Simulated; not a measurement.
# PrBa2SbO6, PBE: a self-consistent calculation at fixed positions

Program: an electronic-structure code (development build), plane waves with its own PAW datasets. The cell is a known structure type with other elements put in, then strained and with its atoms displaced. It was generated, and needn't be a real material.

## Input

Lengths are in Å, energies in eV and positions fractional. Keys for the starting density, mixing and convergence are left out.

```yaml
crystal:
  lattice:
    - [0.016336, 4.284108, 4.298875]
    - [4.305665, 0.033663, 4.281549]
    - [4.342851, 4.303967, -0.003523]
  atoms:
    - { symbol: Pr, position: [0.505673, 0.480876, 0.505969] }
    - { symbol: Ba, position: [0.226929, 0.26018, 0.255114] }
    - { symbol: Ba, position: [0.742065, 0.750951, 0.771384] }
    - { symbol: Sb, position: [0.005832, 0.015813, 0.024507] }
    - { symbol: O, position: [0.751879, 0.232056, 0.248082] }
    - { symbol: O, position: [0.225, 0.765398, 0.260677] }
    - { symbol: O, position: [0.269022, 0.742149, 0.745251] }
    - { symbol: O, position: [0.77706, 0.246829, 0.776048] }
    - { symbol: O, position: [0.241145, 0.22949, 0.757956] }
    - { symbol: O, position: [0.754068, 0.757949, 0.238757] }
kpoints:
  mp_grid: { grid: [4, 4, 4], shift: [0.0, 0.0, 0.5] }
magnetization:
  spin_polarized: false
scf:
  occupations: { method: fermi_dirac }
  lower_state_search: "off"
hamiltonian:
  pseudopotentials: { kind: paw }
  xc: pbe
basis:
  ecutwfc: 420
```

## Result

- Free energy: -28732.0042 eV per cell, -2873.2004 eV per atom (its zero depends on the PAW datasets)
- Energy extrapolated to zero smearing: -28731.8172 eV per cell
- Valence electrons: 84
- k-points at the start of the run: 32
- Spin: not polarised

Electrons near each atom are the smooth valence density's integral over a sphere (radii in Å: Pr 1.40, Ba 1.40, Sb 1.40, O 0.95). The spheres may overlap, only waves up to 11 Å⁻¹ are summed, and the values aren't ionic charges.

| Atom | Electrons |
|---|---|
| Pr 1 | 10.81 |
| Ba 2 | 7.34 |
| Ba 3 | 7.34 |
| Sb 4 | 13.82 |
| O 5 | 5.78 |
| O 6 | 5.73 |
| O 7 | 5.61 |
| O 8 | 5.67 |
| O 9 | 5.75 |
| O 10 | 5.63 |

Long-wave Fourier components of the smooth valence density, as its integral over the cell times exp(-iG·r), in electrons:

| h k l | d, Å | Re | Im |
|---|---|---|---|
| 0 0 1 | 4.983 | 4.18 | -1.49 |
| 1 1 1 | 4.977 | 4.49 | -3.77 |
| 1 0 0 | 4.952 | 4.82 | 0.01 |
| 0 1 0 | 4.926 | 4.18 | -2.09 |
| 0 1 1 | 4.316 | 18.4 | -2.92 |
| 1 1 0 | 4.292 | 18.6 | -2.38 |
| 1 0 1 | 4.277 | 18.8 | -1.77 |
| 1 1 2 | 3.057 | 12.1 | -1.83 |
| 1 0 -1 | 3.051 | 12.3 | 4.06 |
| 1 2 1 | 3.036 | 11.7 | -6.59 |
| 2 1 1 | 3.034 | 12.4 | -1.76 |
| 0 1 -1 | 3.025 | 12.3 | 1.32 |
| 1 -1 0 | 3.019 | 12.4 | 1.37 |
| 0 1 2 | 2.611 | 2.73 | -3.25 |

This state isn't known to be the ground state.
